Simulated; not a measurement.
# O6B2Sc2, r2SCAN: a self-consistent calculation at fixed positions

Program: an electronic-structure code (development build), plane waves with its own PAW datasets. The cell matches entry 2018876 of the Crystallography Open Database, at 1.014 times its volume per atom.

## Input

Lengths are in Å, energies in eV and positions fractional. Keys for the starting density, mixing and convergence are left out.

```yaml
crystal:
  lattice:
    - [4.769981, 0.0, 0.0]
    - [-2.38499, 4.130926, 0.0]
    - [-2.38499, 1.376975, 5.110882]
  atoms:
    - { symbol: O, position: [0.96038, 0.75, 0.75] }
    - { symbol: O, position: [0.25, 0.46038, 0.75] }
    - { symbol: O, position: [0.53962, 0.03962, 0.75] }
    - { symbol: O, position: [0.03962, 0.25, 0.25] }
    - { symbol: O, position: [0.75, 0.53962, 0.25] }
    - { symbol: O, position: [0.46038, 0.96038, 0.25] }
    - { symbol: B, position: [0.25, 0.75, 0.75] }
    - { symbol: B, position: [0.75, 0.25, 0.25] }
    - { symbol: Sc, position: [0.0, 0.0, 0.0] }
    - { symbol: Sc, position: [0.5, 0.5, 0.5] }
kpoints:
  mp_grid: { grid: [5, 5, 4], shift: [0.0, 0.0, 0.0] }
magnetization:
  spin_polarized: false
scf:
  occupations: { method: fermi_dirac, width: 0.134 }
  lower_state_search: "off"
hamiltonian:
  pseudopotentials: { kind: paw }
  xc: r2scan
basis:
  ecutwfc: 500
```

## Result

- Free energy: -8022.9517 eV per cell, -802.2952 eV per atom (its zero depends on the PAW datasets)
- Energy extrapolated to zero smearing: -8022.9517 eV per cell
- Valence electrons: 64
- k-points at the start of the run: 33
- Spin: not polarised

Electrons near each atom are the smooth valence density's integral over a sphere (radii in Å: O 0.95, B 1.15, Sc 1.40). The spheres may overlap, only waves up to 11 Å⁻¹ are summed, and the values aren't ionic charges.

| Atom | Electrons |
|---|---|
| O 1 | 5.94 |
| O 2 | 5.94 |
| O 3 | 5.94 |
| O 4 | 5.94 |
| O 5 | 5.94 |
| O 6 | 5.94 |
| B 7 | 5.25 |
| B 8 | 5.25 |
| Sc 9 | 9.80 |
| Sc 10 | 9.80 |

Long-wave Fourier components of the smooth valence density, as its integral over the cell times exp(-iG·r), in electrons:

| h k l | d, Å | Re | Im |
|---|---|---|---|
| 1 0 -1 | 3.637 | 6.25 | 0.00 |
| 1 -1 0 | 3.637 | 6.25 | 0.00 |
| 0 1 1 | 3.637 | 6.25 | 0.00 |
| 1 0 1 | 2.810 | 18.2 | 0.00 |
| 0 1 -1 | 2.810 | 18.2 | 0.00 |
| 1 -1 -2 | 2.810 | 18.2 | 0.00 |
| 0 0 2 | 2.555 | -15.3 | 0.00 |
| 2 -1 -1 | 2.385 | 1.07 | 0.00 |
| 1 -2 -1 | 2.385 | 1.07 | 0.00 |
| 1 1 0 | 2.385 | 1.07 | 0.00 |
| 2 -1 0 | 2.161 | 16.5 | 0.00 |
| 2 -1 -2 | 2.161 | -16.5 | 0.00 |
| 1 1 1 | 2.161 | -16.5 | 0.00 |
| 1 -2 0 | 2.161 | -16.5 | 0.00 |

This state isn't known to be the ground state.
